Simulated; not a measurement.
# Br6C2H2, PBE: a self-consistent calculation at fixed positions

Program: an electronic-structure code (development build), plane waves with its own PAW datasets. The cell is strained, with displaced atoms. It was generated, and needn't be a real material.

## Input

Lengths are in Å, energies in eV and positions fractional. Keys for the starting density, mixing and convergence are left out.

```yaml
crystal:
  lattice:
    - [3.192624, 5.580915, -0.084016]
    - [-3.12403, 5.541312, -0.064963]
    - [-0.021952, -0.099101, 7.613943]
  atoms:
    - { symbol: Br, position: [0.700229, 0.922572, 0.002156], spin: 0.1 }
    - { symbol: Br, position: [0.074584, 0.641286, 0.513007], spin: 0.1 }
    - { symbol: Br, position: [0.363468, 0.698056, 0.990136], spin: 0.1 }
    - { symbol: Br, position: [0.305194, 0.067364, 0.504268], spin: 0.1 }
    - { symbol: Br, position: [0.966311, 0.348903, 0.012], spin: 0.1 }
    - { symbol: Br, position: [0.628299, 0.31486, 0.509687], spin: 0.1 }
    - { symbol: C, position: [0.67352, 0.654511, 0.075113], spin: 0.1 }
    - { symbol: C, position: [0.337372, 0.334717, 0.590002], spin: 0.1 }
    - { symbol: H, position: [0.654077, 0.66111, 0.234838], spin: 0.1 }
    - { symbol: H, position: [0.333009, 0.340776, 0.727113], spin: 0.1 }
kpoints:
  mp_grid: { grid: [3, 4, 3], shift: [0.5, 0.5, 0.0] }
magnetization:
  spin_polarized: true
scf:
  occupations: { method: fermi_dirac, width: 0.0325 }
hamiltonian:
  pseudopotentials: { kind: paw }
  xc: pbe
basis:
  ecutwfc: 420
total_charge: -1.0
```

## Result

- Free energy: -17227.6433 eV per cell, -1722.7643 eV per atom (its zero depends on the PAW datasets)
- Energy extrapolated to zero smearing: -17227.6314 eV per cell
- Valence electrons: 53
- k-points at the start of the run: 18
- Spin: collinear
- Total spin moment of the cell: about 1.0 μB

Electrons near each atom are the smooth valence density's integral over a sphere (radii in Å: Br 1.40, C 1.06, H 0.66). The spheres may overlap, only waves up to 11 Å⁻¹ are summed, and the values aren't ionic charges. The spin moments are the program's own, from other spheres that don't overlap.

| Atom | Electrons | Spin moment, μB |
|---|---|---|
| Br 1 | 6.28 | 0.02 |
| Br 2 | 6.27 | 0.02 |
| Br 3 | 6.22 | 0.04 |
| Br 4 | 6.25 | 0.03 |
| Br 5 | 6.22 | 0.04 |
| Br 6 | 6.25 | 0.03 |
| C 7 | 3.98 | 0.08 |
| C 8 | 4.20 | 0.04 |
| H 9 | 0.73 | 0.00 |
| H 10 | 0.94 | 0.00 |

Long-wave Fourier components of the smooth valence density, as its integral over the cell times exp(-iG·r), in electrons:

| h k l | d, Å | Re | Im |
|---|---|---|---|
| 0 0 1 | 7.612 | 0.21 | 1.15 |
| 1 1 0 | 5.559 | -4.68 | 0.01 |
| 1 0 0 | 5.521 | -4.79 | -1.37 |
| 0 1 0 | 5.463 | -5.15 | 0.16 |
| 1 1 -1 | 4.547 | 3.46 | -10.9 |
| 1 0 -1 | 4.508 | -3.41 | 10.3 |
| 0 1 -1 | 4.455 | -2.97 | 10.1 |
| 1 1 1 | 4.434 | -5.46 | -9.88 |
| 1 0 1 | 4.431 | 5.07 | 9.05 |
| 0 1 1 | 4.421 | 3.43 | 9.63 |
| 0 0 2 | 3.806 | 25.0 | -6.79 |
| 2 1 0 | 3.214 | -2.40 | -0.21 |
| 1 1 -2 | 3.180 | -1.64 | -2.68 |
| 1 2 0 | 3.179 | -3.61 | 0.13 |

This state isn't known to be the ground state.
